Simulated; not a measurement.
# Ag4Ca4, a composed functional: a self-consistent calculation at fixed positions

Program: an electronic-structure code (development build), plane waves with its own PAW datasets. The cell is strained, with displaced atoms. It was generated, and needn't be a real material.

## Input

Lengths are in Å, energies in eV and positions fractional. Keys for the starting density, mixing and convergence are left out.

```yaml
crystal:
  lattice:
    - [8.020444, 0.073255, -0.070518]
    - [1.953581, -5.828702, 0.032745]
    - [0.040185, 0.040809, -4.563068]
  atoms:
    - { symbol: Ag, position: [0.218113, 0.159985, 0.020759] }
    - { symbol: Ag, position: [0.703485, 0.180946, 0.025495] }
    - { symbol: Ag, position: [0.283867, 0.864633, 0.507542] }
    - { symbol: Ag, position: [0.755391, 0.865227, 0.484793] }
    - { symbol: Ca, position: [0.096121, 0.702665, 0.994502] }
    - { symbol: Ca, position: [0.592845, 0.685914, 0.007005] }
    - { symbol: Ca, position: [0.43418, 0.313075, 0.474067] }
    - { symbol: Ca, position: [0.890383, 0.355134, 0.507762] }
kpoints:
  mp_grid: { grid: [3, 3, 4], shift: [0.5, 0.0, 0.0] }
magnetization:
  spin_polarized: false
scf:
  occupations: { method: fermi_dirac }
  lower_state_search: "off"
hamiltonian:
  pseudopotentials: { kind: paw }
  xc: { exchange: { rpbe: 0.31, pbe: 0.69 }, correlation: pbe }
basis:
  ecutwfc: 420
```

## Result

- Free energy: -37646.8749 eV per cell, -4705.8594 eV per atom (its zero depends on the PAW datasets)
- Energy extrapolated to zero smearing: -37646.7913 eV per cell
- Valence electrons: 116
- k-points at the start of the run: 19
- Spin: not polarised

Electrons near each atom are the smooth valence density's integral over a sphere (radii in Å: Ag 1.40, Ca 1.40). The spheres may overlap, only waves up to 11 Å⁻¹ are summed, and the values aren't ionic charges.

| Atom | Electrons |
|---|---|
| Ag 1 | 18.04 |
| Ag 2 | 18.10 |
| Ag 3 | 18.06 |
| Ag 4 | 18.08 |
| Ca 5 | 8.38 |
| Ca 6 | 8.45 |
| Ca 7 | 8.43 |
| Ca 8 | 8.41 |

Long-wave Fourier components of the smooth valence density, as the integral over the cell of the density times exp(-iG·r), in electrons:

| h k l | d, Å | Re | Im |
|---|---|---|---|
| 1 0 0 | 7.627 | -6.13 | 1.91 |
| 0 1 0 | 5.846 | 24.8 | -2.90 |
| 1 1 0 | 5.540 | -0.66 | -2.71 |
| 0 0 1 | 4.562 | -0.16 | -6.27 |
| 1 -1 0 | 4.071 | -3.75 | -4.73 |
| 1 0 1 | 3.954 | 4.30 | -0.59 |
| 1 0 -1 | 3.877 | 0.02 | -4.14 |
| 2 0 0 | 3.813 | -42.9 | -7.69 |
| 2 1 0 | 3.772 | -31.1 | -2.49 |
| 0 1 -1 | 3.627 | 0.47 | -21.0 |
| 0 1 1 | 3.567 | -7.06 | -25.1 |
| 1 1 -1 | 3.522 | 0.28 | -0.09 |
| 1 1 1 | 3.521 | 5.32 | 2.21 |
| 1 -1 1 | 3.074 | 2.78 | -4.76 |

This state isn't known to be the ground state.
